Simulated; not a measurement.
# Au5NiCd2, PBE with spin-orbit coupling: a self-consistent calculation at fixed positions

Program: an electronic-structure code (development build), plane waves with its own PAW datasets. The cell is a crystal's, with a point defect. It was generated, and needn't be a real material.

## Input

Lengths are in Å, energies in eV and positions fractional. Keys for the starting density, mixing and convergence are left out.

```yaml
crystal:
  lattice:
    - [-0.000446, -0.039153, 6.81501]
    - [5.323717, -3.8185, 3.42947]
    - [5.32541, 3.820261, -3.430188]
  atoms:
    - { symbol: Au, position: [0.476459, 0.00517, 0.486126] }
    - { symbol: Au, position: [0.98166, 0.01512, 0.494965] }
    - { symbol: Au, position: [0.496127, 0.508485, 0.001519] }
    - { symbol: Ni, position: [0.997132, 0.468329, 0.999126], spin: 2, spin_axis: [0.71991, 0.51644, -0.46371] }
    - { symbol: Cd, position: [0.521654, 0.003579, 0.002015] }
    - { symbol: Au, position: [0.524998, 0.493553, 0.521984] }
    - { symbol: Au, position: [0.034231, 0.473052, 0.49455] }
    - { symbol: Cd, position: [0.998413, 0.99888, 0.006558] }
kpoints:
  mp_grid: { grid: [4, 3, 3], shift: [0.5, 0.0, 0.0] }
magnetization:
  noncollinear: true
  spin_orbit: true
scf:
  occupations: { method: fermi_dirac, width: 0.0148 }
hamiltonian:
  pseudopotentials: { kind: paw_fr }
  xc: pbe
basis:
  ecutwfc: 420
```

## Result

- Free energy: -88278.1847 eV per cell, -11034.7731 eV per atom (its zero depends on the PAW datasets)
- Energy extrapolated to zero smearing: -88278.1817 eV per cell
- Valence electrons: 153
- k-points at the start of the run: 36
- Spin: spinor wavefunctions
- Total spin moment of the cell: about (0.5, 0.7, -0.2) μB

Electrons near each atom are the smooth valence density's integral over a sphere (radii in Å: Au 1.40, Ni 1.38, Cd 1.40). The spheres may overlap, only waves up to 11 Å⁻¹ are summed, and the values aren't ionic charges. The spin moments are the program's own, under a smooth weight round each atom that overlaps its neighbours', so an atom can show some of a neighbour's spin and they needn't add up to the total.

| Atom | Electrons | Spin moment (x, y, z), μB |
|---|---|---|
| Au 1 | 17.48 | 0.00, 0.00, 0.00 |
| Au 2 | 17.48 | 0.00, 0.00, 0.00 |
| Au 3 | 17.49 | 0.00, -0.01, 0.00 |
| Ni 4 | 16.71 | 0.50, 0.70, -0.16 |
| Cd 5 | 18.45 | 0.00, 0.00, 0.00 |
| Au 6 | 17.46 | 0.00, -0.01, 0.00 |
| Au 7 | 17.46 | 0.00, 0.00, 0.00 |
| Cd 8 | 18.45 | 0.00, 0.00, 0.00 |

Long-wave Fourier components of the smooth valence density, as its integral over the cell times exp(-iG·r), in electrons:

| h k l | d, Å | Re | Im |
|---|---|---|---|
| 0 0 1 | 6.187 | 2.11 | -1.29 |
| 0 1 0 | 6.185 | 2.84 | -8.34 |
| 1 0 -1 | 5.740 | 0.53 | 6.12 |
| 1 1 0 | 5.740 | 0.74 | -3.68 |
| 0 1 1 | 5.325 | 2.15 | -1.67 |
| 1 1 -1 | 5.103 | 0.35 | -1.21 |
| 1 0 0 | 5.044 | 0.20 | 0.99 |
| 0 1 -1 | 3.800 | 2.01 | 6.11 |
| 1 0 -2 | 3.685 | 0.62 | -1.79 |
| 1 2 0 | 3.684 | -0.02 | 10.8 |
| 1 1 1 | 3.662 | -0.32 | 3.74 |
| 1 -1 -1 | 3.662 | -1.77 | 0.23 |
| 2 1 -1 | 3.407 | 1.10 | -15.5 |
| 0 1 2 | 3.216 | 2.55 | -2.42 |

This state isn't known to be the ground state.
